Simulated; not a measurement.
# RbCd4As3, LDA with spin-orbit coupling: a self-consistent calculation at fixed positions

Program: an electronic-structure code (development build), plane waves with its own PAW datasets. The cell matches entry 4326073 of the Crystallography Open Database, at 0.987 times its volume per atom.

## Input

Lengths are in Å, energies in eV and positions fractional. Keys for the starting density, mixing and convergence are left out.

```yaml
crystal:
  lattice:
    - [4.456205, 0.0, 0.0]
    - [-2.228102, 3.85919, 0.0]
    - [-2.228102, 1.286397, 12.263057]
  atoms:
    - { symbol: Rb, position: [0.5, 0.5, 0.5] }
    - { symbol: Cd, position: [0.08647, 0.91353, 0.25941] }
    - { symbol: Cd, position: [0.91353, 0.08647, 0.74059] }
    - { symbol: Cd, position: [0.30242, 0.69758, 0.90726] }
    - { symbol: Cd, position: [0.69758, 0.30242, 0.09274] }
    - { symbol: As, position: [0.231, 0.769, 0.693] }
    - { symbol: As, position: [0.769, 0.231, 0.307] }
    - { symbol: As, position: [0.0, 0.0, 0.0] }
kpoints:
  mp_grid: { grid: [5, 5, 2], shift: [0.5, 0.5, 0.0] }
magnetization:
  noncollinear: true
  spin_orbit: true
scf:
  occupations: { method: fermi_dirac }
hamiltonian:
  pseudopotentials: { kind: paw_fr }
  xc: lda
basis:
  ecutwfc: 420
```

## Result

- Free energy: -49976.2958 eV per cell, -6247.0370 eV per atom (its zero depends on the PAW datasets)
- Energy extrapolated to zero smearing: -49976.2892 eV per cell
- Valence electrons: 134
- k-points at the start of the run: 18
- Spin: spinor wavefunctions, with every site's spin moment under 0.01 μB

Electrons near each atom are the smooth valence density's integral over a sphere (radii in Å: Rb 1.40, Cd 1.40, As 1.40). The spheres may overlap, only waves up to 11 Å⁻¹ are summed, and the values aren't ionic charges.

| Atom | Electrons |
|---|---|
| Rb 1 | 7.45 |
| Cd 2 | 18.81 |
| Cd 3 | 18.81 |
| Cd 4 | 18.74 |
| Cd 5 | 18.74 |
| As 6 | 14.11 |
| As 7 | 14.11 |
| As 8 | 14.02 |

Long-wave Fourier components of the smooth valence density, as its integral over the cell times exp(-iG·r), in electrons:

| h k l | d, Å | Re | Im |
|---|---|---|---|
| 0 0 1 | 12.263 | 26.0 | 0.00 |
| 0 0 2 | 6.131 | -21.3 | 0.00 |
| 0 0 3 | 4.088 | 27.4 | 0.00 |
| 1 0 0 | 3.838 | 25.4 | 0.00 |
| 1 -1 -1 | 3.838 | 25.4 | 0.00 |
| 0 1 0 | 3.838 | 25.4 | 0.00 |
| 1 0 -1 | 3.777 | -15.5 | 0.00 |
| 1 -1 0 | 3.777 | -15.5 | 0.00 |
| 0 1 1 | 3.777 | -15.5 | 0.00 |
| 1 0 1 | 3.559 | 26.7 | 0.00 |
| 1 -1 -2 | 3.559 | 26.6 | 0.00 |
| 0 1 -1 | 3.559 | 26.7 | 0.00 |
| 1 0 -2 | 3.418 | -37.1 | 0.00 |
| 1 -1 1 | 3.418 | -37.1 | 0.00 |

This state isn't known to be the ground state.
